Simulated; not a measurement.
# AsGe, PBE: a self-consistent calculation at fixed positions

Program: an electronic-structure code (development build), plane waves with its own PAW datasets. The cell matches entry 1528444 of the Crystallography Open Database, at 1.026 times its volume per atom.

## Input

Lengths are in Å, energies in eV and positions fractional. Keys for the starting density, mixing and convergence are left out.

```yaml
crystal:
  lattice:
    - [-1.87316524, 1.87316524, 2.9405921]
    - [1.87316524, -1.87316524, 2.9405921]
    - [1.87316524, 1.87316524, -2.9405921]
  atoms:
    - { symbol: As, position: [0.414, 0.414, 0.0] }
    - { symbol: Ge, position: [0.0, 0.0, 0.0] }
kpoints:
  mp_grid: { grid: [6, 6, 7], shift: [0.0, 0.0, 0.0] }
magnetization:
  spin_polarized: false
scf:
  occupations: { method: fermi_dirac }
  lower_state_search: "off"
hamiltonian:
  pseudopotentials: { kind: paw }
  xc: pbe
basis:
  ecutwfc: 420
```

## Result

- Free energy: -9150.9783 eV per cell, -4575.4891 eV per atom (its zero depends on the PAW datasets)
- Energy extrapolated to zero smearing: -9150.9643 eV per cell
- Valence electrons: 29
- k-points at the start of the run: 76
- Spin: not polarised

Electrons near each atom are the smooth valence density's integral over a sphere (radii in Å: As 1.40, Ge 1.40). The spheres may overlap, only waves up to 11 Å⁻¹ are summed, and the values aren't ionic charges.

| Atom | Electrons |
|---|---|
| As 1 | 14.06 |
| Ge 2 | 12.87 |

Long-wave Fourier components of the smooth valence density, as its integral over the cell times exp(-iG·r), in electrons:

| h k l | d, Å | Re | Im |
|---|---|---|---|
| 0 1 -1 | 3.160 | 1.01 | -5.33 |
| 0 1 0 | 3.160 | 1.01 | -5.33 |
| 1 0 0 | 3.160 | 1.01 | -5.33 |
| 1 0 -1 | 3.160 | 1.01 | -5.33 |
| 1 1 -1 | 2.941 | 14.2 | 8.76 |
| 0 0 1 | 2.649 | 18.1 | 0.00 |
| 1 -1 0 | 2.649 | 18.1 | 0.00 |
| 0 2 -1 | 1.968 | 10.5 | 6.17 |
| 1 1 0 | 1.968 | 10.5 | 6.18 |
| 1 1 -2 | 1.968 | 10.5 | 6.17 |
| 2 0 -1 | 1.968 | 10.5 | 6.17 |
| 1 -1 1 | 1.873 | 13.5 | 0.00 |
| 1 -1 -1 | 1.873 | 13.5 | 0.00 |
| 2 1 -1 | 1.737 | 6.72 | -6.05 |

This state isn't known to be the ground state.
